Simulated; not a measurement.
# Li4Ti2O6, PBE: a self-consistent calculation at fixed positions

Program: an electronic-structure code (development build), plane waves with its own PAW datasets. The cell is a known structure type with other elements put in, at an estimated volume. It was generated, and needn't be a real material.

## Input

Lengths are in Å, energies in eV and positions fractional. Keys for the starting density, mixing and convergence are left out.

```yaml
crystal:
  lattice:
    - [2.50286923, 4.32614889, 0.0]
    - [2.50286923, -4.32614889, 0.0]
    - [1.70021695, 0.0, -4.80488869]
  atoms:
    - { symbol: Li, position: [0.33873, 0.66127, 0.5] }
    - { symbol: Li, position: [0.66127, 0.33873, 0.5] }
    - { symbol: Li, position: [0.0, 0.0, 0.5] }
    - { symbol: Li, position: [0.5, 0.5, 0.0] }
    - { symbol: Ti, position: [0.16707, 0.83293, 0.0] }
    - { symbol: Ti, position: [0.83293, 0.16707, 0.0] }
    - { symbol: O, position: [0.42431, 0.06806, 0.22461] }
    - { symbol: O, position: [0.93194, 0.57569, 0.77539] }
    - { symbol: O, position: [0.57569, 0.93194, 0.77539] }
    - { symbol: O, position: [0.06806, 0.42431, 0.22461] }
    - { symbol: O, position: [0.22026, 0.22026, 0.77229] }
    - { symbol: O, position: [0.77974, 0.77974, 0.22771] }
kpoints:
  mp_grid: { grid: [4, 4, 4], shift: [0.0, 0.0, 0.0] }
magnetization:
  spin_polarized: false
scf:
  occupations: { method: fermi_dirac, width: 0.0765 }
hamiltonian:
  pseudopotentials: { kind: paw }
  xc: pbe
basis:
  ecutwfc: 420
```

## Result

- Free energy: -9239.4576 eV per cell, -769.9548 eV per atom (its zero depends on the PAW datasets)
- Energy extrapolated to zero smearing: -9239.4576 eV per cell
- Valence electrons: 72
- k-points at the start of the run: 24
- Spin: not polarised

Electrons near each atom are the smooth valence density's integral over a sphere (radii in Å: Li 1.40, Ti 1.40, O 0.95). The spheres may overlap, only waves up to 11 Å⁻¹ are summed, and the values aren't ionic charges.

| Atom | Electrons |
|---|---|
| Li 1 | 3.35 |
| Li 2 | 3.35 |
| Li 3 | 3.37 |
| Li 4 | 3.61 |
| Ti 5 | 12.28 |
| Ti 6 | 12.28 |
| O 7 | 5.77 |
| O 8 | 5.77 |
| O 9 | 5.77 |
| O 10 | 5.77 |
| O 11 | 5.77 |
| O 12 | 5.77 |

Long-wave Fourier components of the smooth valence density, as the integral over the cell of the density times exp(-iG·r), in electrons:

| h k l | d, Å | Re | Im |
|---|---|---|---|
| 0 0 1 | 4.805 | 19.2 | 0.00 |
| 1 -1 0 | 4.326 | -9.09 | 0.00 |
| 0 1 0 | 4.143 | 8.59 | 0.00 |
| 1 0 0 | 4.143 | 8.59 | 0.00 |
| 0 1 1 | 3.723 | 7.69 | 0.00 |
| 1 0 1 | 3.723 | 7.69 | 0.00 |
| 1 -1 1 | 3.215 | -6.42 | 0.00 |
| 1 -1 -1 | 3.215 | -6.42 | 0.00 |
| 1 0 -1 | 2.763 | 4.25 | 0.00 |
| 0 1 -1 | 2.763 | 4.25 | 0.00 |
| 1 1 1 | 2.469 | 7.31 | 0.00 |
| 1 -2 0 | 2.461 | -7.63 | 0.00 |
| 2 -1 0 | 2.461 | -7.63 | 0.00 |
| 0 1 2 | 2.406 | 2.58 | 0.00 |

This state isn't known to be the ground state.
